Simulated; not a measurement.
# WAl2B2, r2SCAN: a self-consistent calculation at fixed positions

Program: an electronic-structure code (development build), plane waves with its own PAW datasets. The cell is a crystal's, with a point defect. It was generated, and needn't be a real material.

## Input

Lengths are in Å, energies in eV and positions fractional. Keys for the starting density, mixing and convergence are left out.

```yaml
crystal:
  lattice:
    - [3.102115, -0.029867, 0.024498]
    - [1.615919, -7.010036, 0.130089]
    - [-0.023736, 0.052573, -3.012627]
  atoms:
    - { symbol: W, position: [0.042888, 0.833787, 0.238845] }
    - { symbol: Al, position: [0.29398, 0.40011, 0.225738] }
    - { symbol: Al, position: [0.635034, 0.601903, 0.690903] }
    - { symbol: B, position: [0.414794, 0.075506, 0.216407] }
    - { symbol: B, position: [0.565722, 0.937264, 0.695524] }
kpoints:
  mp_grid: { grid: [6, 3, 6], shift: [0.0, 0.5, 0.0] }
magnetization:
  spin_polarized: false
scf:
  occupations: { method: fermi_dirac }
  lower_state_search: "off"
hamiltonian:
  pseudopotentials: { kind: paw }
  xc: r2scan
basis:
  ecutwfc: 500
```

## Result

- Free energy: -11789.5096 eV per cell, -2357.9019 eV per atom (its zero depends on the PAW datasets)
- Energy extrapolated to zero smearing: -11789.4754 eV per cell
- Valence electrons: 26
- k-points at the start of the run: 56
- Spin: not polarised

Electrons near each atom are the smooth valence density's integral over a sphere (radii in Å: W 1.40, Al 1.40, B 1.15). The spheres may overlap, only waves up to 11 Å⁻¹ are summed, and the values aren't ionic charges.

| Atom | Electrons |
|---|---|
| W 1 | 12.95 |
| Al 2 | 2.23 |
| Al 3 | 2.66 |
| B 4 | 2.94 |
| B 5 | 3.40 |

Long-wave Fourier components of the smooth valence density, as its integral over the cell times exp(-iG·r), in electrons:

| h k l | d, Å | Re | Im |
|---|---|---|---|
| 0 1 0 | 6.991 | 7.32 | 10.4 |
| 0 2 0 | 3.495 | -1.57 | 7.17 |
| 1 1 0 | 3.040 | 2.47 | 5.16 |
| 1 0 0 | 3.016 | 4.22 | -2.15 |
| 0 0 1 | 3.011 | 0.14 | -7.41 |
| 0 1 -1 | 2.800 | -4.30 | 3.34 |
| 0 1 1 | 2.732 | 4.52 | -3.23 |
| 1 2 0 | 2.604 | -3.30 | 6.07 |
| 1 -1 0 | 2.560 | 0.64 | -5.72 |
| 0 3 0 | 2.330 | -4.81 | 0.15 |
| 0 2 -1 | 2.321 | -3.54 | -2.63 |
| 0 2 1 | 2.244 | 2.78 | 2.37 |
| 1 1 -1 | 2.164 | -2.69 | 3.39 |
| 1 0 -1 | 2.139 | 2.04 | 3.99 |

This state isn't known to be the ground state.
